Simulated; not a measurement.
# Pd2In8Ca2, a composed functional: a self-consistent calculation at fixed positions

Program: an electronic-structure code (development build), plane waves with its own PAW datasets. The cell is a known structure type with other elements put in, then strained and with its atoms displaced. It was generated, and needn't be a real material.

## Input

Lengths are in Å, energies in eV and positions fractional. Keys for the starting density, mixing and convergence are left out.

```yaml
crystal:
  lattice:
    - [4.482784, 0.003776, 0.006006]
    - [2.234292, -8.547879, -0.058317]
    - [-0.009954, -0.054054, -7.46466]
  atoms:
    - { symbol: Pd, position: [0.768194, 0.436004, 0.755717] }
    - { symbol: Pd, position: [0.199011, 0.530126, 0.25306] }
    - { symbol: In, position: [0.93998, 0.141718, 0.748403] }
    - { symbol: In, position: [0.086383, 0.860797, 0.223492] }
    - { symbol: In, position: [0.503287, 0.003636, 0.01027] }
    - { symbol: In, position: [0.490976, 0.003281, 0.502744] }
    - { symbol: Ca, position: [0.122407, 0.777652, 0.763775] }
    - { symbol: Ca, position: [0.903412, 0.228826, 0.257639] }
    - { symbol: In, position: [0.330357, 0.372652, 0.941762] }
    - { symbol: In, position: [0.699216, 0.627128, 0.469756] }
    - { symbol: In, position: [0.698078, 0.622292, 0.04523] }
    - { symbol: In, position: [0.301908, 0.355488, 0.554644] }
kpoints:
  mp_grid: { grid: [4, 2, 3], shift: [0.0, 0.5, 0.5] }
magnetization:
  spin_polarized: false
scf:
  occupations: { method: fermi_dirac, width: 0.0185 }
  lower_state_search: "off"
hamiltonian:
  pseudopotentials: { kind: paw }
  xc:
    exchange: { pbe: { weight: 1.0, kappa: 0.596, mu: 0.2688 } }
    correlation: pbe
basis:
  ecutwfc: 420
```

## Result

- Free energy: -62697.4678 eV per cell, -5224.7890 eV per atom (its zero depends on the PAW datasets)
- Energy extrapolated to zero smearing: -62697.4617 eV per cell
- Valence electrons: 160
- k-points at the start of the run: 12
- Spin: not polarised

Electrons near each atom are the smooth valence density's integral over a sphere (radii in Å: Pd 1.40, In 1.40, Ca 1.40). The spheres may overlap, only waves up to 11 Å⁻¹ are summed, and the values aren't ionic charges.

| Atom | Electrons |
|---|---|
| Pd 1 | 17.53 |
| Pd 2 | 17.37 |
| In 3 | 11.57 |
| In 4 | 11.47 |
| In 5 | 11.47 |
| In 6 | 11.44 |
| Ca 7 | 8.41 |
| Ca 8 | 8.41 |
| In 9 | 11.60 |
| In 10 | 11.49 |
| In 11 | 11.53 |
| In 12 | 11.59 |

Long-wave Fourier components of the smooth valence density, as its integral over the cell times exp(-iG·r), in electrons:

| h k l | d, Å | Re | Im |
|---|---|---|---|
| 0 1 0 | 8.549 | -23.1 | -5.28 |
| 0 0 1 | 7.464 | 2.07 | 2.21 |
| 0 1 1 | 5.663 | 19.2 | 2.07 |
| 0 1 -1 | 5.583 | -19.0 | 3.17 |
| 1 0 0 | 4.338 | 1.14 | -1.35 |
| 1 1 0 | 4.335 | -5.84 | -2.14 |
| 0 2 0 | 4.274 | 23.0 | 4.58 |
| 1 0 -1 | 3.761 | 16.3 | 3.96 |
| 1 1 1 | 3.750 | 20.1 | 7.75 |
| 1 1 -1 | 3.747 | -11.4 | -3.61 |
| 1 0 1 | 3.740 | -16.3 | -2.92 |
| 0 2 1 | 3.733 | -9.64 | -1.98 |
| 0 0 2 | 3.732 | -10.2 | -2.47 |
| 0 2 -1 | 3.687 | 13.4 | 7.12 |

This state isn't known to be the ground state.
